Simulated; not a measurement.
# TiO, HSE06: a self-consistent calculation at fixed positions

Program: an electronic-structure code (development build), plane waves with its own PAW datasets. The cell matches entry 2002690 of the Crystallography Open Database, at 1.025 times its volume per atom.

## Input

Lengths are in Å, energies in eV and positions fractional. Keys for the starting density, mixing and convergence are left out.

```yaml
crystal:
  lattice:
    - [1.528059, 2.646673, 0.0]
    - [-1.528059, 2.646673, 0.0]
    - [0.0, 0.0, 3.264531]
  atoms:
    - { symbol: Ti, position: [0.6667, 0.6666, 0.0] }
    - { symbol: O, position: [0.0, 0.0, 0.5] }
kpoints:
  mp_grid: { grid: [4, 4, 4], shift: [0, 0, 0] }
magnetization:
  spin_polarized: false
scf:
  occupations: { method: cold, width: 0.1166 }
hamiltonian:
  pseudopotentials: { kind: paw }
  xc: hse06
basis:
  ecutwfc: 420
```

## Result

The hybrid ran on the mesh above. Its free energy and density were then corrected to a 7×7×6 mesh, by adding the change that a PBE run showed between the two meshes.

- Free energy: -3067.4185 eV per cell, -1533.7093 eV per atom (its zero depends on the PAW datasets)
- Valence electrons: 18
- k-points at the start of the run: 21
- Spin: not polarised

Electrons near each atom are the smooth valence density's integral over a sphere (radii in Å: Ti 1.40, O 0.95). The spheres may overlap, only waves up to 11 Å⁻¹ are summed, and the values aren't ionic charges.

| Atom | Electrons |
|---|---|
| Ti 1 | 10.55 |
| O 2 | 5.58 |

Long-wave Fourier components of the smooth valence density, as its integral over the cell times exp(-iG·r), in electrons:

| h k l | d, Å | Re | Im |
|---|---|---|---|
| 0 0 1 | 3.264 | 3.03 | 0.00 |
| 0 1 0 | 2.647 | 0.80 | 5.48 |
| 1 0 0 | 2.647 | 0.80 | 5.48 |
| 1 1 0 | 2.647 | 0.80 | -5.48 |
| 0 1 1 | 2.056 | -5.62 | 4.26 |
| 0 1 -1 | 2.056 | -5.62 | 4.26 |
| 1 0 1 | 2.056 | -5.62 | 4.26 |
| 1 0 -1 | 2.056 | -5.62 | 4.26 |
| 1 1 1 | 2.056 | -5.62 | -4.26 |
| 1 1 -1 | 2.056 | -5.62 | -4.26 |
| 0 0 2 | 1.632 | 5.84 | 0.00 |
| 1 2 0 | 1.528 | 4.94 | 0.00 |
| 1 -1 0 | 1.528 | 4.94 | 0.00 |
| 2 1 0 | 1.528 | 4.94 | 0.00 |

This state isn't known to be the ground state.
